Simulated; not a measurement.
# O2Pa, PBE: a self-consistent calculation at fixed positions

Program: an electronic-structure code (development build), plane waves with its own PAW datasets. The cell is a crystal's, with a point defect. It was generated, and needn't be a real material.

## Input

Lengths are in Å, energies in eV and positions fractional. Keys for the starting density, mixing and convergence are left out.

```yaml
crystal:
  lattice:
    - [-0.060072, 2.823464, 2.836628]
    - [2.811012, -0.025863, 2.80242]
    - [2.853019, 2.831262, -0.06787]
  atoms:
    - { symbol: O, position: [0.988109, 0.009976, 0.972341] }
    - { symbol: O, position: [0.264379, 0.247663, 0.240587] }
    - { symbol: Pa, position: [0.751933, 0.752264, 0.743298] }
kpoints:
  mp_grid: { grid: [5, 6, 5], shift: [0.0, 0.5, 0.0] }
magnetization:
  spin_polarized: false
scf:
  occupations: { method: fermi_dirac }
  lower_state_search: "off"
hamiltonian:
  pseudopotentials: { kind: paw }
  xc: pbe
basis:
  ecutwfc: 420
```

## Result

- Free energy: -14785.1519 eV per cell, -4928.3840 eV per atom (its zero depends on the PAW datasets)
- Energy extrapolated to zero smearing: -14785.0687 eV per cell
- Valence electrons: 25
- k-points at the start of the run: 75
- Spin: not polarised

Electrons near each atom are the smooth valence density's integral over a sphere (radii in Å: O 0.95, Pa 1.40). The spheres may overlap, only waves up to 11 Å⁻¹ are summed, and the values aren't ionic charges.

| Atom | Electrons |
|---|---|
| O 1 | 5.65 |
| O 2 | 5.48 |
| Pa 3 | 9.48 |

Long-wave Fourier components of the smooth valence density, as the integral over the cell of the density times exp(-iG·r), in electrons:

| h k l | d, Å | Re | Im |
|---|---|---|---|
| 0 0 1 | 3.338 | 4.79 | 1.60 |
| 1 0 0 | 3.326 | 4.42 | 1.12 |
| 0 1 0 | 3.273 | 4.90 | 0.35 |
| 1 1 1 | 3.234 | 4.81 | 0.31 |
| 0 1 1 | 2.861 | -4.32 | 0.05 |
| 1 1 0 | 2.852 | -4.27 | 0.49 |
| 1 0 1 | 2.840 | -4.38 | 1.07 |
| 1 0 -1 | 2.057 | 8.09 | -0.88 |
| 0 1 -1 | 2.025 | 7.78 | -0.96 |
| 1 -1 0 | 2.022 | 7.81 | 0.11 |
| 1 1 2 | 2.009 | 7.54 | 1.31 |
| 2 1 1 | 2.001 | 7.56 | 0.48 |
| 1 2 1 | 1.984 | 7.53 | 0.37 |
| 1 -1 -1 | 1.742 | 2.76 | 1.31 |

This state isn't known to be the ground state.
